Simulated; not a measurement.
# RhH4, r2SCAN: a self-consistent calculation at fixed positions

Program: an electronic-structure code (development build), plane waves with its own PAW datasets. The system is an isolated atom, molecule or cluster in a periodic box.

## Input

Lengths are in Å, energies in eV and positions fractional. Keys for the starting density, mixing and convergence are left out.

```yaml
crystal:
  lattice:
    - [15.125564, 0.0, 0.0]
    - [0.0, 15.125564, 0.0]
    - [0.0, 0.0, 15.125564]
  atoms:
    - { symbol: Rh, position: [0.5, 0.5, 0.5] }
    - { symbol: H, position: [0.616441232, 0.5, 0.5] }
    - { symbol: H, position: [0.5, 0.616441232, 0.5] }
    - { symbol: H, position: [0.383558768, 0.5, 0.5] }
    - { symbol: H, position: [0.5, 0.383558768, 0.5] }
kpoints:
  mp_grid: { grid: [1, 1, 1], shift: [0.0, 0.0, 0.0] }
magnetization:
  spin_polarized: false
scf:
  occupations: { method: fermi_dirac, width: 0.0106 }
  lower_state_search: "off"
hamiltonian:
  pseudopotentials: { kind: paw }
  xc: r2scan
total_charge: 1
basis:
  ecutwfc: 500
```

## Result

- Free energy: -6461.7466 eV per cell, -1292.3493 eV per atom (its zero depends on the PAW datasets)
- Energy extrapolated to zero smearing: -6461.7319 eV per cell
- Valence electrons: 20
- k-points at the start of the run: 1
- Spin: not polarised

Electrons near each atom are the smooth valence density's integral over a sphere (radii in Å: Rh 1.40, H 0.66). The spheres may overlap, only waves up to 11 Å⁻¹ are summed, and the values aren't ionic charges.

| Atom | Electrons |
|---|---|
| Rh 1 | 15.95 |
| H 2 | 0.51 |
| H 3 | 0.51 |
| H 4 | 0.51 |
| H 5 | 0.51 |

Long-wave Fourier components of the smooth valence density, as its integral over the cell times exp(-iG·r), in electrons:

| h k l | d, Å | Re | Im |
|---|---|---|---|
| 0 0 1 | 15.126 | -19.7 | 0.00 |
| 0 1 0 | 15.126 | -19.2 | 0.00 |
| 1 0 0 | 15.126 | -19.2 | 0.00 |
| 0 1 1 | 10.695 | 18.9 | 0.00 |
| 0 1 -1 | 10.695 | 18.9 | 0.00 |
| 1 0 1 | 10.695 | 18.9 | 0.00 |
| 1 0 -1 | 10.695 | 18.9 | 0.00 |
| 1 1 0 | 10.695 | 18.4 | 0.00 |
| 1 -1 0 | 10.695 | 18.4 | 0.00 |
| 1 1 1 | 8.733 | -18.1 | 0.00 |
| 1 1 -1 | 8.733 | -18.1 | 0.00 |
| 1 -1 1 | 8.733 | -18.1 | 0.00 |
| 1 -1 -1 | 8.733 | -18.1 | 0.00 |
| 0 0 2 | 7.563 | 18.7 | 0.00 |

This state isn't known to be the ground state.
